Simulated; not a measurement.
# Ba2O2, a composed functional: a self-consistent calculation at fixed positions

Program: an electronic-structure code (development build), plane waves with its own PAW datasets. The cell is a slab in vacuum. It was generated, and needn't be a real material.

## Input

Lengths are in Å, energies in eV and positions fractional. Keys for the starting density, mixing and convergence are left out.

```yaml
crystal:
  lattice:
    - [3.846788, 0.0, 0.0]
    - [1.926635, 3.344637, 0.0]
    - [0.0, 0.0, 21.61259864]
  atoms:
    - { symbol: Ba, position: [0.263358, 0.236644, 0.47035432] }
    - { symbol: Ba, position: [0.493885, 0.652959, 0.60671088] }
    - { symbol: O, position: [0.548917, 0.59584, 0.39328913] }
    - { symbol: O, position: [0.904985, 0.888867, 0.53547388] }
kpoints:
  mp_grid: { grid: [5, 5, 1], shift: [0.5, 0.5, 0.0] }
magnetization:
  spin_polarized: false
scf:
  occupations: { method: fermi_dirac, width: 0.014 }
  lower_state_search: "off"
hamiltonian:
  pseudopotentials: { kind: paw }
  xc: { exchange: rpbe, correlation: pbe }
efield:
  axis: 3
  dipole_correction: true
  amplitude: 0.155
basis:
  ecutwfc: 420
```

## Result

- Free energy: -13056.6943 eV per cell, -3264.1736 eV per atom (its zero depends on the PAW datasets)
- Energy extrapolated to zero smearing: -13056.6861 eV per cell
- Valence electrons: 32
- k-points at the start of the run: 13
- Spin: not polarised

Electrons near each atom are the smooth valence density's integral over a sphere (radii in Å: Ba 1.40, O 0.95). The spheres may overlap, only waves up to 11 Å⁻¹ are summed, and the values aren't ionic charges.

| Atom | Electrons |
|---|---|
| Ba 1 | 7.46 |
| Ba 2 | 7.45 |
| O 3 | 5.34 |
| O 4 | 5.63 |

Long-wave Fourier components of the smooth valence density, as its integral over the cell times exp(-iG·r), in electrons:

| h k l | d, Å | Re | Im |
|---|---|---|---|
| 0 0 1 | 21.613 | -27.7 | 1.74 |
| 0 0 2 | 10.806 | 17.1 | -2.18 |
| 0 0 3 | 7.204 | -5.44 | 1.39 |
| 0 0 4 | 5.403 | -2.52 | -0.46 |
| 0 0 5 | 4.322 | 4.93 | 0.29 |
| 0 0 6 | 3.602 | -2.87 | -0.98 |
| 0 1 0 | 3.345 | -2.14 | 5.06 |
| 1 1 0 | 3.336 | 2.57 | -2.27 |
| 1 0 0 | 3.333 | -4.93 | -0.09 |
| 0 1 1 | 3.305 | -0.91 | -1.96 |
| 0 1 -1 | 3.305 | 2.67 | -5.52 |
| 1 1 1 | 3.297 | -2.86 | 1.58 |
| 1 1 -1 | 3.297 | -0.07 | 0.13 |
| 1 0 1 | 3.294 | 2.74 | 1.58 |

This state isn't known to be the ground state.
